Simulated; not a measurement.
# V2Zr2Si2Y4Zn4, a composed functional: a self-consistent calculation at fixed positions

Program: an electronic-structure code (development build), plane waves with its own PAW datasets. The cell is a stack of two films. It was generated, and needn't be a real material.

## Input

Lengths are in Å, energies in eV and positions fractional. Keys for the starting density, mixing and convergence are left out.

```yaml
crystal:
  lattice:
    - [3.628147, 0.0604, 0.033747]
    - [-0.0604, -3.592025, 0.005096]
    - [0.205399, -0.031014, 21.958483]
  atoms:
    - { symbol: V, position: [0.738752, 0.572968, 0.176346], spin: 2.0 }
    - { symbol: V, position: [0.206541, 0.032345, 0.169939], spin: 2.0 }
    - { symbol: Zr, position: [0.684765, 0.032594, 0.046822] }
    - { symbol: Zr, position: [0.184727, 0.523233, 0.28942] }
    - { symbol: Si, position: [0.660375, 0.086571, 0.258598] }
    - { symbol: Si, position: [0.257523, 0.634376, 0.081525] }
    - { symbol: "Y", position: [0.755483, 0.569389, 0.398412] }
    - { symbol: "Y", position: [0.887853, 0.571996, 0.563465] }
    - { symbol: "Y", position: [0.819319, 0.595632, 0.717329] }
    - { symbol: "Y", position: [0.757718, 0.564197, 0.87031] }
    - { symbol: Zn, position: [0.302754, 0.98894, 0.472613] }
    - { symbol: Zn, position: [0.298356, 0.028348, 0.642049] }
    - { symbol: Zn, position: [0.341778, 0.053198, 0.798451] }
    - { symbol: Zn, position: [0.294839, 0.02236, 0.945386] }
kpoints:
  mp_grid: { grid: [5, 5, 1], shift: [0.5, 0.0, 0.5] }
magnetization:
  spin_polarized: true
scf:
  occupations: { method: fermi_dirac }
hamiltonian:
  pseudopotentials: { kind: paw }
  xc: { exchange: rpbe, correlation: lda }
basis:
  ecutwfc: 420
```

## Result

- Free energy: -44687.2559 eV per cell, -3191.9469 eV per atom (its zero depends on the PAW datasets)
- Energy extrapolated to zero smearing: -44687.0583 eV per cell
- Valence electrons: 150
- k-points at the start of the run: 13
- Spin: collinear, with every site's spin moment under 0.01 μB

Electrons near each atom are the smooth valence density's integral over a sphere (radii in Å: V 1.40, Zr 1.40, Si 1.40, Y 1.40, Zn 1.40). The spheres may overlap, only waves up to 11 Å⁻¹ are summed, and the values aren't ionic charges.

| Atom | Electrons |
|---|---|
| V 1 | 12.44 |
| V 2 | 12.46 |
| Zr 3 | 10.32 |
| Zr 4 | 10.37 |
| Si 5 | 3.85 |
| Si 6 | 3.94 |
| Y 7 | 8.99 |
| Y 8 | 8.88 |
| Y 9 | 8.95 |
| Y 10 | 8.94 |
| Zn 11 | 11.29 |
| Zn 12 | 11.36 |
| Zn 13 | 11.36 |
| Zn 14 | 11.31 |

Long-wave Fourier components of the smooth valence density, as its integral over the cell times exp(-iG·r), in electrons:

| h k l | d, Å | Re | Im |
|---|---|---|---|
| 0 0 1 | 21.956 | 5.72 | -4.72 |
| 0 0 2 | 10.978 | -8.46 | -9.01 |
| 0 0 3 | 7.319 | -14.1 | 2.97 |
| 0 0 4 | 5.489 | -3.14 | 14.2 |
| 0 0 5 | 4.391 | 8.32 | -1.19 |
| 0 0 6 | 3.659 | 10.5 | 8.10 |
| 1 0 0 | 3.626 | -4.65 | -11.9 |
| 0 1 0 | 3.591 | 15.1 | 8.55 |
| 1 0 1 | 3.588 | -2.39 | -1.40 |
| 1 0 -1 | 3.567 | -11.1 | 9.38 |
| 0 1 1 | 3.545 | 13.7 | 7.46 |
| 0 1 -1 | 3.542 | 8.89 | -17.3 |
| 1 0 2 | 3.462 | -1.75 | -5.26 |
| 1 0 -2 | 3.424 | -6.32 | 5.59 |

This state isn't known to be the ground state.
